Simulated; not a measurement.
# BaSnAg2Se4, r2SCAN: a self-consistent calculation at fixed positions

Program: an electronic-structure code (development build), plane waves with its own PAW datasets. The cell is a known structure type with other elements put in, then strained and with its atoms displaced. It was generated, and needn't be a real material.

## Input

Lengths are in Å, energies in eV and positions fractional. Keys for the starting density, mixing and convergence are left out.

```yaml
crystal:
  lattice:
    - [-3.846503, 4.21405, 3.66266]
    - [3.640902, -4.287907, 3.536336]
    - [3.591447, 4.063959, -3.750126]
  atoms:
    - { symbol: Ba, position: [0.996937, 0.000694, 0.000996] }
    - { symbol: Sn, position: [0.50512, 0.012509, 0.500757] }
    - { symbol: Ag, position: [0.195242, 0.498826, 0.69792] }
    - { symbol: Ag, position: [0.795345, 0.497178, 0.289131] }
    - { symbol: Se, position: [0.530259, 0.389977, 0.524555] }
    - { symbol: Se, position: [0.864014, 0.013967, 0.48094] }
    - { symbol: Se, position: [0.452683, 0.991527, 0.859831] }
    - { symbol: Se, position: [0.125552, 0.597022, 0.133084] }
kpoints:
  mp_grid: { grid: [4, 4, 4], shift: [0.0, 0.5, 0.0] }
magnetization:
  spin_polarized: false
scf:
  occupations: { method: gaussian, width: 0.1201 }
  lower_state_search: "off"
hamiltonian:
  pseudopotentials: { kind: paw }
  xc: r2scan
basis:
  ecutwfc: 500
```

## Result

- Free energy: -49129.9832 eV per cell, -6141.2479 eV per atom (its zero depends on the PAW datasets)
- Energy extrapolated to zero smearing: -49129.9832 eV per cell
- Valence electrons: 126
- k-points at the start of the run: 32
- Spin: not polarised

Electrons near each atom are the smooth valence density's integral over a sphere (radii in Å: Ba 1.40, Sn 1.40, Ag 1.40, Se 1.40). The spheres may overlap, only waves up to 11 Å⁻¹ are summed, and the values aren't ionic charges.

| Atom | Electrons |
|---|---|
| Ba 1 | 7.31 |
| Sn 2 | 12.50 |
| Ag 3 | 18.07 |
| Ag 4 | 17.99 |
| Se 5 | 15.20 |
| Se 6 | 15.18 |
| Se 7 | 15.15 |
| Se 8 | 15.19 |

Long-wave Fourier components of the smooth valence density, as the integral over the cell of the density times exp(-iG·r), in electrons:

| h k l | d, Å | Re | Im |
|---|---|---|---|
| 1 -1 0 | 5.611 | -25.5 | -0.93 |
| 0 1 -1 | 5.488 | -3.69 | 0.49 |
| 1 0 0 | 5.362 | -2.50 | -0.05 |
| 0 0 1 | 5.273 | -23.4 | 0.51 |
| 1 0 -1 | 5.249 | -9.12 | -1.27 |
| 0 1 0 | 4.947 | -9.50 | -2.65 |
| 1 -1 1 | 4.132 | -34.6 | -1.72 |
| 1 -1 -1 | 3.606 | 5.41 | -1.10 |
| 1 1 -1 | 3.594 | 1.95 | -2.93 |
| 2 -1 0 | 3.293 | 29.5 | 38.2 |
| 1 -2 1 | 3.268 | 33.0 | -34.5 |
| 0 1 -2 | 3.203 | 31.9 | -36.6 |
| 2 -1 -1 | 3.117 | 11.6 | -22.3 |
| 1 0 1 | 3.083 | 32.4 | -33.1 |

This state isn't known to be the ground state.
